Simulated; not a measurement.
# CB2TbNi2, r2SCAN: a self-consistent calculation at fixed positions

Program: an electronic-structure code (development build), plane waves with its own PAW datasets. The cell is strained, with displaced atoms. It was generated, and needn't be a real material.

## Input

Lengths are in Å, energies in eV and positions fractional. Keys for the starting density, mixing and convergence are left out.

```yaml
crystal:
  lattice:
    - [0.004225, 3.602441, 0.004193]
    - [3.625249, 0.004225, -0.011959]
    - [1.832348, 1.797158, -5.316595]
  atoms:
    - { symbol: C, position: [0.001542, 0.984015, 0.998172] }
    - { symbol: B, position: [0.157366, 0.156701, 0.715209] }
    - { symbol: B, position: [0.870214, 0.874644, 0.272629] }
    - { symbol: Tb, position: [0.48986, 0.506341, 0.005795], spin: 6.0 }
    - { symbol: Ni, position: [0.756395, 0.241449, 0.498834], spin: 2.0 }
    - { symbol: Ni, position: [0.252929, 0.750546, 0.503722], spin: 2.0 }
kpoints:
  mp_grid: { grid: [5, 5, 4], shift: [0.5, 0.5, 0.0] }
magnetization:
  spin_polarized: true
  magnetic_field: -6.4
scf:
  occupations: { method: fermi_dirac }
hamiltonian:
  pseudopotentials: { kind: paw }
  xc: r2scan
basis:
  ecutwfc: 500
```

## Result

- Free energy: -22215.3860 eV per cell, -3702.5643 eV per atom (its zero depends on the PAW datasets)
- Energy extrapolated to zero smearing: -22215.3402 eV per cell
- Valence electrons: 65
- k-points at the start of the run: 51
- Spin: collinear
- Total spin moment of the cell: about -6.2 μB

Electrons near each atom are the smooth valence density's integral over a sphere (radii in Å: C 1.06, B 1.15, Tb 1.40, Ni 1.38). The spheres may overlap, only waves up to 11 Å⁻¹ are summed, and the values aren't ionic charges. The spin moments are the program's own, from other spheres that don't overlap.

| Atom | Electrons | Spin moment, μB |
|---|---|---|
| C 1 | 4.27 | 0.02 |
| B 2 | 3.26 | 0.00 |
| B 3 | 3.32 | 0.00 |
| Tb 4 | 16.81 | -5.93 |
| Ni 5 | 18.01 | -0.10 |
| Ni 6 | 18.00 | -0.10 |

Long-wave Fourier components of the smooth valence density, as its integral over the cell times exp(-iG·r), in electrons:

| h k l | d, Å | Re | Im |
|---|---|---|---|
| 0 0 1 | 5.313 | -14.4 | -0.30 |
| 0 1 1 | 3.438 | -9.03 | 1.12 |
| 0 1 0 | 3.424 | -6.99 | 0.60 |
| 1 0 0 | 3.414 | -7.50 | -1.03 |
| 1 0 1 | 3.409 | -7.56 | -0.46 |
| 0 0 2 | 2.656 | 36.0 | -1.29 |
| 1 1 1 | 2.558 | -10.9 | 0.06 |
| 1 -1 0 | 2.552 | -10.9 | 2.20 |
| 0 1 2 | 2.542 | -8.17 | 1.44 |
| 1 0 -1 | 2.529 | -10.3 | -0.78 |
| 0 1 -1 | 2.525 | -9.96 | 0.48 |
| 1 0 2 | 2.523 | -10.1 | 0.15 |
| 1 1 2 | 2.308 | 33.8 | -0.68 |
| 1 -1 -1 | 2.306 | 33.6 | -0.03 |

This state isn't known to be the ground state. An open f shell has many self-consistent states, and a run often ends in a higher one.
